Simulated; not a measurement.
# Br2H2Hf2, a composed functional: a self-consistent calculation at fixed positions

Program: an electronic-structure code (development build), plane waves with its own PAW datasets. The cell is a known structure type with other elements put in, then strained and with its atoms displaced. It was generated, and needn't be a real material.

## Input

Lengths are in Å, energies in eV and positions fractional. Keys for the starting density, mixing and convergence are left out.

```yaml
crystal:
  lattice:
    - [4.132583, 0.026812, 0.022321]
    - [0.023193, 3.57728, -0.041807]
    - [0.04687, -0.101485, 8.680467]
  atoms:
    - { symbol: Br, position: [0.241663, 0.273334, 0.33145] }
    - { symbol: Br, position: [0.767231, 0.730923, 0.657155] }
    - { symbol: H, position: [0.24933, 0.233151, 0.959403] }
    - { symbol: H, position: [0.735229, 0.753371, 0.042632] }
    - { symbol: Hf, position: [0.250749, 0.720823, 0.106436] }
    - { symbol: Hf, position: [0.765224, 0.272132, 0.896377] }
kpoints:
  mp_grid: { grid: [3, 4, 1], shift: [0, 0, 0] }
magnetization:
  spin_polarized: false
scf:
  occupations: { method: gaussian, width: 0.0323 }
hamiltonian:
  pseudopotentials: { kind: paw }
  xc:
    exchange: pbe
    correlation: pbe
    exx: { coeff: 0.264, omega: 0.31 }
basis:
  ecutwfc: 420
```

## Result

The hybrid ran on the mesh above. Its free energy and density were then corrected to a 4×5×2 mesh, by adding the change that a PBE run showed between the two meshes.

- Free energy: -37048.6936 eV per cell, -6174.7823 eV per atom (its zero depends on the PAW datasets)
- Valence electrons: 68
- k-points at the start of the run: 7
- Spin: not polarised

Electrons near each atom are the smooth valence density's integral over a sphere (radii in Å: Br 1.40, H 0.66, Hf 1.40). The spheres may overlap, only waves up to 11 Å⁻¹ are summed, and the values aren't ionic charges.

| Atom | Electrons |
|---|---|
| Br 1 | 6.19 |
| Br 2 | 6.14 |
| H 3 | 0.68 |
| H 4 | 0.68 |
| Hf 5 | 23.90 |
| Hf 6 | 23.83 |

Long-wave Fourier components of the smooth valence density, as its integral over the cell times exp(-iG·r), in electrons:

| h k l | d, Å | Re | Im |
|---|---|---|---|
| 0 0 1 | 8.678 | 33.9 | -0.58 |
| 0 0 2 | 4.339 | 7.85 | -0.55 |
| 1 0 0 | 4.132 | 2.51 | -0.13 |
| 1 0 1 | 3.747 | -29.2 | 1.29 |
| 1 0 -1 | 3.715 | 31.2 | -1.50 |
| 0 1 0 | 3.576 | -7.15 | -0.10 |
| 0 1 -1 | 3.334 | -20.8 | -1.16 |
| 0 1 1 | 3.280 | 12.4 | 0.15 |
| 1 0 2 | 3.009 | -27.7 | 2.51 |
| 1 0 -2 | 2.976 | 27.9 | -0.64 |
| 0 0 3 | 2.893 | -6.96 | 0.92 |
| 0 1 -2 | 2.792 | -37.3 | -1.00 |
| 0 1 2 | 2.728 | 34.6 | 0.41 |
| 1 1 0 | 2.722 | 25.9 | -0.81 |

This state isn't known to be the ground state.
